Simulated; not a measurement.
# Cu2Ti4S8, PBE: a self-consistent calculation at fixed positions

Program: an electronic-structure code (development build), plane waves with its own PAW datasets. The cell is a slab in vacuum. It was generated, and needn't be a real material.

## Input

Lengths are in Å, energies in eV and positions fractional. Keys for the starting density, mixing and convergence are left out.

```yaml
crystal:
  lattice:
    - [6.994598, 0.0, 0.0]
    - [3.493942, 6.098717, 0.0]
    - [0.0, 0.0, 16.342924]
  atoms:
    - { symbol: Cu, position: [0.390311, 0.498534, 0.323999] }
    - { symbol: Cu, position: [0.073927, 0.129429, 0.23156] }
    - { symbol: Ti, position: [0.600571, 0.617508, 0.092953] }
    - { symbol: Ti, position: [0.057443, 0.622207, 0.119537] }
    - { symbol: Ti, position: [0.763965, 0.76477, 0.297517] }
    - { symbol: Ti, position: [0.596455, 0.096816, 0.10155] }
    - { symbol: S, position: [0.284007, 0.282368, 0.034269] }
    - { symbol: S, position: [0.457378, 0.897027, 0.176074] }
    - { symbol: S, position: [0.455708, 0.457017, 0.190834] }
    - { symbol: S, position: [0.918291, 0.459077, 0.197697] }
    - { symbol: S, position: [0.749134, 0.293943, 0.029942] }
    - { symbol: S, position: [0.894028, 0.943864, 0.19332] }
    - { symbol: S, position: [0.254797, 0.798841, 0.028016] }
    - { symbol: S, position: [0.777346, 0.792049, 0.020247] }
kpoints:
  mp_grid: { grid: [3, 3, 1], shift: [0.0, 0.0, 0.0] }
magnetization:
  spin_polarized: false
scf:
  occupations: { method: fermi_dirac }
  lower_state_search: "off"
hamiltonian:
  pseudopotentials: { kind: paw }
  xc: pbe
basis:
  ecutwfc: 420
```

## Result

- Free energy: -30471.2132 eV per cell, -2176.5152 eV per atom (its zero depends on the PAW datasets)
- Energy extrapolated to zero smearing: -30471.0046 eV per cell
- Valence electrons: 134
- k-points at the start of the run: 5
- Spin: not polarised

Electrons near each atom are the smooth valence density's integral over a sphere (radii in Å: Cu 1.40, Ti 1.40, S 1.32). The spheres may overlap, only waves up to 11 Å⁻¹ are summed, and the values aren't ionic charges.

| Atom | Electrons |
|---|---|
| Cu 1 | 18.19 |
| Cu 2 | 18.57 |
| Ti 3 | 11.42 |
| Ti 4 | 11.11 |
| Ti 5 | 10.56 |
| Ti 6 | 11.32 |
| S 7 | 5.29 |
| S 8 | 5.50 |
| S 9 | 5.38 |
| S 10 | 5.63 |
| S 11 | 5.31 |
| S 12 | 5.52 |
| S 13 | 5.15 |
| S 14 | 5.43 |

Long-wave Fourier components of the smooth valence density, as its integral over the cell times exp(-iG·r), in electrons:

| h k l | d, Å | Re | Im |
|---|---|---|---|
| 0 0 1 | 16.343 | 50.0 | -93.7 |
| 0 0 2 | 8.171 | -24.8 | -37.4 |
| 0 1 0 | 6.099 | -11.8 | 7.31 |
| 1 0 0 | 6.069 | -5.85 | 2.04 |
| 1 1 0 | 6.066 | 3.50 | 5.72 |
| 0 1 1 | 5.714 | 7.85 | 11.0 |
| 0 1 -1 | 5.714 | 1.39 | -5.29 |
| 1 0 1 | 5.689 | -2.07 | 8.82 |
| 1 0 -1 | 5.689 | 1.10 | 9.16 |
| 1 1 1 | 5.687 | -5.12 | -4.98 |
| 1 1 -1 | 5.687 | -7.86 | 3.27 |
| 0 0 3 | 5.448 | 6.53 | -2.80 |
| 0 1 2 | 4.888 | -0.93 | -5.29 |
| 0 1 -2 | 4.888 | -1.35 | 14.7 |

This state isn't known to be the ground state.
